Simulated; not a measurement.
# CuHo, PBE: a self-consistent calculation at fixed positions

Program: an electronic-structure code (development build), plane waves with its own PAW datasets. The cell is a known structure type with other elements put in, then strained and with its atoms displaced. It was generated, and needn't be a real material.

## Input

Lengths are in Å, energies in eV and positions fractional. Keys for the starting density, mixing and convergence are left out.

```yaml
crystal:
  lattice:
    - [3.381383, -0.009821, -0.006423]
    - [-0.009821, 3.339614, -0.028117]
    - [-0.006499, -0.02845, 3.419814]
  atoms:
    - { symbol: Cu, position: [0.946638, 0.072929, 0.962761] }
    - { symbol: Ho, position: [0.493179, 0.478102, 0.445522] }
kpoints:
  mp_grid: { grid: [5, 5, 5], shift: [0.5, 0.0, 0.5] }
magnetization:
  spin_polarized: false
scf:
  occupations: { method: fermi_dirac }
  lower_state_search: "off"
hamiltonian:
  pseudopotentials: { kind: paw }
  xc: pbe
basis:
  ecutwfc: 420
```

## Result

- Free energy: -17942.2997 eV per cell, -8971.1498 eV per atom (its zero depends on the PAW datasets)
- Energy extrapolated to zero smearing: -17941.9782 eV per cell
- Valence electrons: 40
- k-points at the start of the run: 63
- Spin: not polarised

Electrons near each atom are the smooth valence density's integral over a sphere (radii in Å: Cu 1.40, Ho 1.40). The spheres may overlap, only waves up to 11 Å⁻¹ are summed, and the values aren't ionic charges.

| Atom | Electrons |
|---|---|
| Cu 1 | 18.59 |
| Ho 2 | 19.10 |

Long-wave Fourier components of the smooth valence density, as the integral over the cell of the density times exp(-iG·r), in electrons:

| h k l | d, Å | Re | Im |
|---|---|---|---|
| 0 0 1 | 3.419 | 1.11 | -1.38 |
| 1 0 0 | 3.381 | -0.15 | 4.44 |
| 0 1 0 | 3.339 | -0.73 | -8.77 |
| 0 1 -1 | 2.409 | 21.1 | -10.6 |
| 1 0 -1 | 2.409 | 23.8 | -2.06 |
| 1 0 1 | 2.400 | 21.4 | 11.2 |
| 1 -1 0 | 2.383 | 20.2 | 8.09 |
| 0 1 1 | 2.369 | 22.4 | 2.34 |
| 1 1 0 | 2.369 | 23.8 | 0.45 |
| 1 -1 1 | 1.964 | -3.25 | 7.25 |
| 1 1 -1 | 1.961 | 1.28 | -2.39 |
| 1 -1 -1 | 1.947 | 1.04 | 9.75 |
| 1 1 1 | 1.934 | 3.04 | -3.33 |
| 0 0 2 | 1.710 | 14.7 | 9.23 |

This state isn't known to be the ground state. Spin polarisation was switched off, and a magnetic state may lie much lower.
